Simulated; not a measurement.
# Ca2Al2F10, r2SCAN: a self-consistent calculation at fixed positions

Program: an electronic-structure code (development build), plane waves with its own PAW datasets. The cell is strained, with displaced atoms. It was generated, and needn't be a real material.

## Input

Lengths are in Å, energies in eV and positions fractional. Keys for the starting density, mixing and convergence are left out.

```yaml
crystal:
  lattice:
    - [4.405377, 3.195426, -0.001328]
    - [4.414837, -3.208472, 0.009775]
    - [3.14265, 0.007045, -6.727515]
  atoms:
    - { symbol: Ca, position: [0.549696, 0.461792, 0.739262] }
    - { symbol: Ca, position: [0.448922, 0.547923, 0.264579] }
    - { symbol: Al, position: [0.04932, 0.995201, 0.983946] }
    - { symbol: Al, position: [0.97477, 0.000572, 0.471975] }
    - { symbol: F, position: [0.874958, 0.041763, 0.808906] }
    - { symbol: F, position: [0.061801, 0.924579, 0.242328] }
    - { symbol: F, position: [0.703524, 0.325602, 0.015497] }
    - { symbol: F, position: [0.676008, 0.298693, 0.464711] }
    - { symbol: F, position: [0.336294, 0.706659, 0.988018] }
    - { symbol: F, position: [0.27473, 0.742113, 0.502713] }
    - { symbol: F, position: [0.775608, 0.778057, 0.113527] }
    - { symbol: F, position: [0.167968, 0.274024, 0.418031] }
    - { symbol: F, position: [0.247891, 0.21406, 0.875789] }
    - { symbol: F, position: [0.770141, 0.756915, 0.613873] }
kpoints:
  mp_grid: { grid: [4, 4, 3], shift: [0.0, 0.0, 0.0] }
magnetization:
  spin_polarized: false
scf:
  occupations: { method: tetrahedron }
  lower_state_search: "off"
hamiltonian:
  pseudopotentials: { kind: paw }
  xc: r2scan
basis:
  ecutwfc: 500
```

## Result

- Free energy: -12846.1172 eV per cell, -917.5798 eV per atom (its zero depends on the PAW datasets)
- Valence electrons: 96
- k-points at the start of the run: 26
- Spin: not polarised

Electrons near each atom are the smooth valence density's integral over a sphere (radii in Å: Ca 1.40, Al 1.40, F 0.96). The spheres may overlap, only waves up to 11 Å⁻¹ are summed, and the values aren't ionic charges.

| Atom | Electrons |
|---|---|
| Ca 1 | 8.57 |
| Ca 2 | 8.74 |
| Al 3 | 4.25 |
| Al 4 | 3.61 |
| F 5 | 6.80 |
| F 6 | 6.86 |
| F 7 | 6.76 |
| F 8 | 6.80 |
| F 9 | 6.81 |
| F 10 | 6.81 |
| F 11 | 6.76 |
| F 12 | 6.75 |
| F 13 | 6.84 |
| F 14 | 6.80 |

Long-wave Fourier components of the smooth valence density, as its integral over the cell times exp(-iG·r), in electrons:

| h k l | d, Å | Re | Im |
|---|---|---|---|
| 0 0 1 | 6.731 | 0.66 | -0.69 |
| 0 1 0 | 5.008 | -5.13 | 2.68 |
| 1 0 0 | 4.988 | -5.31 | 2.80 |
| 0 1 1 | 4.642 | 10.9 | 2.04 |
| 1 0 1 | 4.642 | -7.90 | 0.07 |
| 1 1 1 | 4.333 | 1.24 | -4.93 |
| 1 1 0 | 3.997 | 27.1 | 0.11 |
| 0 1 -1 | 3.592 | -3.07 | -0.91 |
| 1 0 -1 | 3.578 | 5.40 | 5.48 |
| 1 1 2 | 3.369 | 0.96 | 0.84 |
| 0 0 2 | 3.365 | 6.30 | 5.32 |
| 1 0 2 | 3.215 | 16.0 | -0.50 |
| 0 1 2 | 3.209 | 20.0 | 0.18 |
| 1 -1 0 | 3.202 | 21.0 | 0.14 |

This state isn't known to be the ground state.
